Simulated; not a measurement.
# YRh2Si2, PBE: a self-consistent calculation at fixed positions

Program: an electronic-structure code (development build), plane waves with its own PAW datasets. The cell is a known structure type with other elements put in, at an estimated volume. It was generated, and needn't be a real material.

## Input

Lengths are in Å, energies in eV and positions fractional. Keys for the starting density, mixing and convergence are left out.

```yaml
crystal:
  lattice:
    - [0.0, 4.115846, 0.0]
    - [4.115846, 0.0, 0.0]
    - [2.057923, 2.057923, -4.722819]
  atoms:
    - { symbol: "Y", position: [0.0, 0.0, 0.0] }
    - { symbol: Rh, position: [0.75, 0.25, 0.5] }
    - { symbol: Rh, position: [0.25, 0.75, 0.5] }
    - { symbol: Si, position: [0.375, 0.375, 0.25] }
    - { symbol: Si, position: [0.625, 0.625, 0.75] }
kpoints:
  mp_grid: { grid: [5, 5, 4], shift: [0.0, 0.0, 0.0] }
magnetization:
  spin_polarized: false
scf:
  occupations: { method: fermi_dirac, width: 0.0392 }
  lower_state_search: "off"
hamiltonian:
  pseudopotentials: { kind: paw }
  xc: pbe
basis:
  ecutwfc: 420
```

## Result

- Free energy: -17931.5085 eV per cell, -3586.3017 eV per atom (its zero depends on the PAW datasets)
- Energy extrapolated to zero smearing: -17931.4984 eV per cell
- Valence electrons: 53
- k-points at the start of the run: 33
- Spin: not polarised

Electrons near each atom are the smooth valence density's integral over a sphere (radii in Å: Y 1.40, Rh 1.40, Si 1.40). The spheres may overlap, only waves up to 11 Å⁻¹ are summed, and the values aren't ionic charges.

| Atom | Electrons |
|---|---|
| Y 1 | 8.90 |
| Rh 2 | 16.64 |
| Rh 3 | 16.64 |
| Si 4 | 4.00 |
| Si 5 | 4.00 |

Long-wave Fourier components of the smooth valence density, as its integral over the cell times exp(-iG·r), in electrons:

| h k l | d, Å | Re | Im |
|---|---|---|---|
| 0 0 1 | 4.723 | -20.1 | 0.00 |
| 0 1 0 | 3.773 | 4.04 | 0.00 |
| 0 1 1 | 3.773 | 4.04 | 0.00 |
| 1 0 0 | 3.773 | 4.04 | 0.00 |
| 1 0 1 | 3.773 | 4.04 | 0.00 |
| 1 1 1 | 2.910 | -13.9 | 0.00 |
| 1 -1 0 | 2.910 | -13.9 | 0.00 |
| 0 1 2 | 2.501 | 4.89 | 0.00 |
| 0 1 -1 | 2.501 | 4.89 | 0.00 |
| 1 0 2 | 2.501 | 4.89 | 0.00 |
| 1 0 -1 | 2.501 | 4.89 | 0.00 |
| 1 1 0 | 2.478 | 21.8 | 0.00 |
| 1 1 2 | 2.478 | 21.8 | 0.00 |
| 1 -1 1 | 2.478 | 21.8 | 0.00 |

This state isn't known to be the ground state.
